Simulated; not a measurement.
# Na6S8Sb2, a composed functional: a self-consistent calculation at fixed positions

Program: an electronic-structure code (development build), plane waves with its own PAW datasets. The cell is strained, with displaced atoms. It was generated, and needn't be a real material.

## Input

Lengths are in Å, energies in eV and positions fractional. Keys for the starting density, mixing and convergence are left out.

```yaml
crystal:
  lattice:
    - [7.30076, 0.053171, 0.042196]
    - [0.053171, 7.294812, 0.033823]
    - [0.042928, 0.03441, 7.544368]
  atoms:
    - { symbol: Na, position: [0.000512, 0.481906, 0.073403] }
    - { symbol: Na, position: [0.49029, 0.997704, 0.951273] }
    - { symbol: Na, position: [0.506129, 0.976287, 0.438973] }
    - { symbol: Na, position: [0.996307, 0.484002, 0.577631] }
    - { symbol: Na, position: [0.002338, 0.993972, 0.490307] }
    - { symbol: Na, position: [0.476228, 0.507563, 0.99031] }
    - { symbol: S, position: [0.199305, 0.174135, 0.152825] }
    - { symbol: S, position: [0.152813, 0.806562, 0.821348] }
    - { symbol: S, position: [0.791492, 0.822106, 0.192541] }
    - { symbol: S, position: [0.866264, 0.21253, 0.809767] }
    - { symbol: S, position: [0.716929, 0.337061, 0.316473] }
    - { symbol: S, position: [0.659149, 0.697583, 0.696455] }
    - { symbol: S, position: [0.311614, 0.658927, 0.317283] }
    - { symbol: S, position: [0.319392, 0.266887, 0.66897] }
    - { symbol: Sb, position: [0.02481, 0.992211, 0.01729] }
    - { symbol: Sb, position: [0.458299, 0.503111, 0.505801] }
kpoints:
  mp_grid: { grid: [3, 3, 3], shift: [0.5, 0.5, 0.0] }
magnetization:
  spin_polarized: false
scf:
  occupations: { method: fermi_dirac }
  lower_state_search: "off"
hamiltonian:
  pseudopotentials: { kind: paw }
  xc: { exchange: { rpbe: 0.46, slater: 0.54 }, correlation: pbe }
basis:
  ecutwfc: 420
```

## Result

- Free energy: -28602.8794 eV per cell, -1787.6800 eV per atom (its zero depends on the PAW datasets)
- Energy extrapolated to zero smearing: -28602.8788 eV per cell
- Valence electrons: 132
- k-points at the start of the run: 14
- Spin: not polarised

Electrons near each atom are the smooth valence density's integral over a sphere (radii in Å: Na 1.40, S 1.32, Sb 1.40). The spheres may overlap, only waves up to 11 Å⁻¹ are summed, and the values aren't ionic charges.

| Atom | Electrons |
|---|---|
| Na 1 | 8.23 |
| Na 2 | 8.18 |
| Na 3 | 8.19 |
| Na 4 | 8.21 |
| Na 5 | 8.16 |
| Na 6 | 8.16 |
| S 7 | 5.50 |
| S 8 | 5.39 |
| S 9 | 5.17 |
| S 10 | 5.19 |
| S 11 | 5.12 |
| S 12 | 5.16 |
| S 13 | 5.51 |
| S 14 | 5.25 |
| Sb 15 | 13.51 |
| Sb 16 | 13.36 |

Long-wave Fourier components of the smooth valence density, as the integral over the cell of the density times exp(-iG·r), in electrons:

| h k l | d, Å | Re | Im |
|---|---|---|---|
| 0 0 1 | 7.544 | 0.74 | -0.93 |
| 1 0 0 | 7.300 | 1.84 | -6.91 |
| 0 1 0 | 7.294 | -0.09 | 0.59 |
| 1 0 1 | 5.276 | 15.7 | -1.90 |
| 0 1 1 | 5.268 | 15.5 | -2.38 |
| 0 1 -1 | 5.220 | 13.3 | 1.46 |
| 1 0 -1 | 5.216 | 13.1 | -0.85 |
| 1 1 0 | 5.197 | 12.0 | -4.05 |
| 1 -1 0 | 5.123 | 14.3 | 4.99 |
| 1 1 1 | 4.309 | 0.88 | -4.60 |
| 1 1 -1 | 4.251 | -1.85 | -2.79 |
| 1 -1 1 | 4.241 | 1.38 | -4.85 |
| 1 -1 -1 | 4.235 | -0.49 | -5.20 |
| 0 0 2 | 3.772 | 35.6 | -4.06 |

This state isn't known to be the ground state.
